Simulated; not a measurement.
# Ca3Mg6Sb6, a composed functional: a self-consistent calculation at fixed positions

Program: an electronic-structure code (development build), plane waves with its own PAW datasets. The cell is a slab in vacuum. It was generated, and needn't be a real material.

## Input

Lengths are in Å, energies in eV and positions fractional. Keys for the starting density, mixing and convergence are left out.

```yaml
crystal:
  lattice:
    - [8.075225, 0.0, 0.0]
    - [0.002984, -7.543697, 0.0]
    - [0.0, 0.0, 21.76415454]
  atoms:
    - { symbol: Ca, position: [0.252437, 0.993084, 0.39244804] }
    - { symbol: Ca, position: [0.745127, 0.004664, 0.50303846] }
    - { symbol: Ca, position: [0.248646, 0.997659, 0.60118735] }
    - { symbol: Mg, position: [0.598593, 0.620387, 0.39055043] }
    - { symbol: Mg, position: [0.070888, 0.638486, 0.50389639] }
    - { symbol: Mg, position: [0.595571, 0.639127, 0.60360958] }
    - { symbol: Mg, position: [0.90105, 0.376221, 0.39508145] }
    - { symbol: Mg, position: [0.409931, 0.381977, 0.50162279] }
    - { symbol: Mg, position: [0.909727, 0.364754, 0.60467869] }
    - { symbol: Sb, position: [0.594796, 0.239627, 0.39402632] }
    - { symbol: Sb, position: [0.085543, 0.259177, 0.50086051] }
    - { symbol: Sb, position: [0.593862, 0.270955, 0.60944957] }
    - { symbol: Sb, position: [0.919242, 0.739167, 0.39824094] }
    - { symbol: Sb, position: [0.410523, 0.773819, 0.50456449] }
    - { symbol: Sb, position: [0.899599, 0.746596, 0.60902796] }
kpoints:
  mp_grid: { grid: [3, 3, 1], shift: [0.5, 0.0, 0.0] }
magnetization:
  spin_polarized: false
scf:
  occupations: { method: fermi_dirac, width: 0.022 }
  lower_state_search: "off"
hamiltonian:
  pseudopotentials: { kind: paw }
  xc: { exchange: r2scan, correlation: pbesol }
efield:
  axis: 3
  dipole_correction: true
  amplitude: 0.01
basis:
  ecutwfc: 500
```

## Result

- Free energy: -56103.5355 eV per cell, -3740.2357 eV per atom (its zero depends on the PAW datasets)
- Energy extrapolated to zero smearing: -56103.5355 eV per cell
- Valence electrons: 180
- k-points at the start of the run: 5
- Spin: not polarised

Electrons near each atom are the smooth valence density's integral over a sphere (radii in Å: Ca 1.40, Mg 1.40, Sb 1.40). The spheres may overlap, only waves up to 11 Å⁻¹ are summed, and the values aren't ionic charges.

| Atom | Electrons |
|---|---|
| Ca 1 | 8.27 |
| Ca 2 | 8.34 |
| Ca 3 | 8.31 |
| Mg 4 | 8.76 |
| Mg 5 | 8.93 |
| Mg 6 | 8.92 |
| Mg 7 | 8.87 |
| Mg 8 | 8.84 |
| Mg 9 | 8.86 |
| Sb 10 | 13.21 |
| Sb 11 | 13.31 |
| Sb 12 | 13.23 |
| Sb 13 | 13.26 |
| Sb 14 | 13.30 |
| Sb 15 | 13.26 |

Long-wave Fourier components of the smooth valence density, as the integral over the cell of the density times exp(-iG·r), in electrons:

| h k l | d, Å | Re | Im |
|---|---|---|---|
| 0 0 1 | 21.764 | -153 | 1.24 |
| 0 0 2 | 10.882 | 84.6 | -2.11 |
| 1 0 0 | 8.075 | 0.87 | 19.7 |
| 1 0 1 | 7.571 | -1.89 | -12.0 |
| 1 0 -1 | 7.571 | -0.31 | -11.8 |
| 0 1 0 | 7.544 | -12.8 | 1.04 |
| 0 0 3 | 7.255 | -9.85 | 2.54 |
| 0 1 1 | 7.128 | 9.87 | -1.68 |
| 0 1 -1 | 7.128 | 11.1 | -0.44 |
| 1 0 2 | 6.485 | 2.16 | -6.63 |
| 1 0 -2 | 6.485 | 0.90 | -7.83 |
| 0 1 2 | 6.200 | -3.70 | 1.86 |
| 0 1 -2 | 6.200 | -5.78 | 0.23 |
| 1 1 0 | 5.514 | -1.67 | -4.88 |

This state isn't known to be the ground state.
